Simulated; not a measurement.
# EuPd3B, r2SCAN: a self-consistent calculation at fixed positions

Program: an electronic-structure code (development build), plane waves with its own PAW datasets. The cell is strained, with displaced atoms. It was generated, and needn't be a real material.

## Input

Lengths are in Å, energies in eV and positions fractional. Keys for the starting density, mixing and convergence are left out.

```yaml
crystal:
  lattice:
    - [4.183066, 0.03469, -0.061908]
    - [0.03469, 4.159187, 0.079988]
    - [-0.061908, 0.079988, 4.34857]
  atoms:
    - { symbol: Eu, position: [0.062492, 0.005947, 0.054659] }
    - { symbol: Pd, position: [0.94444, 0.524055, 0.542371] }
    - { symbol: Pd, position: [0.4958, 0.01707, 0.536283] }
    - { symbol: Pd, position: [0.585909, 0.542994, 0.959433] }
    - { symbol: B, position: [0.531342, 0.463898, 0.501168] }
kpoints:
  mp_grid: { grid: [4, 4, 4], shift: [0.0, 0.5, 0.0] }
magnetization:
  spin_polarized: false
scf:
  occupations: { method: fermi_dirac }
  lower_state_search: standard
hamiltonian:
  pseudopotentials: { kind: paw }
  xc: r2scan
basis:
  ecutwfc: 500
```

## Result

- Free energy: -29887.3121 eV per cell, -5977.4624 eV per atom (its zero depends on the PAW datasets)
- Energy extrapolated to zero smearing: -29887.2299 eV per cell
- Valence electrons: 74
- k-points at the start of the run: 32
- Spin: not polarised

Electrons near each atom are the smooth valence density's integral over a sphere (radii in Å: Eu 1.40, Pd 1.40, B 1.15). The spheres may overlap, only waves up to 11 Å⁻¹ are summed, and the values aren't ionic charges.

| Atom | Electrons |
|---|---|
| Eu 1 | 14.84 |
| Pd 2 | 17.92 |
| Pd 3 | 17.77 |
| Pd 4 | 17.75 |
| B 5 | 3.85 |

Long-wave Fourier components of the smooth valence density, as its integral over the cell times exp(-iG·r), in electrons:

| h k l | d, Å | Re | Im |
|---|---|---|---|
| 0 0 1 | 4.345 | -4.36 | 6.55 |
| 1 0 0 | 4.181 | -3.77 | 7.57 |
| 0 1 0 | 4.157 | -3.38 | 3.49 |
| 0 1 1 | 3.062 | -1.80 | -3.97 |
| 1 0 -1 | 3.058 | 4.63 | 3.84 |
| 1 1 0 | 2.974 | -4.94 | -13.7 |
| 1 0 1 | 2.969 | -2.98 | -6.70 |
| 0 1 -1 | 2.948 | 0.31 | 8.93 |
| 1 -1 0 | 2.922 | -0.33 | -14.0 |
| 1 -1 -1 | 2.480 | 31.6 | 5.69 |
| 1 1 1 | 2.461 | 31.8 | -14.1 |
| 1 1 -1 | 2.447 | 29.5 | -3.41 |
| 1 -1 1 | 2.373 | 32.5 | -3.16 |
| 0 0 2 | 2.172 | 27.7 | -7.98 |

This state isn't known to be the ground state.
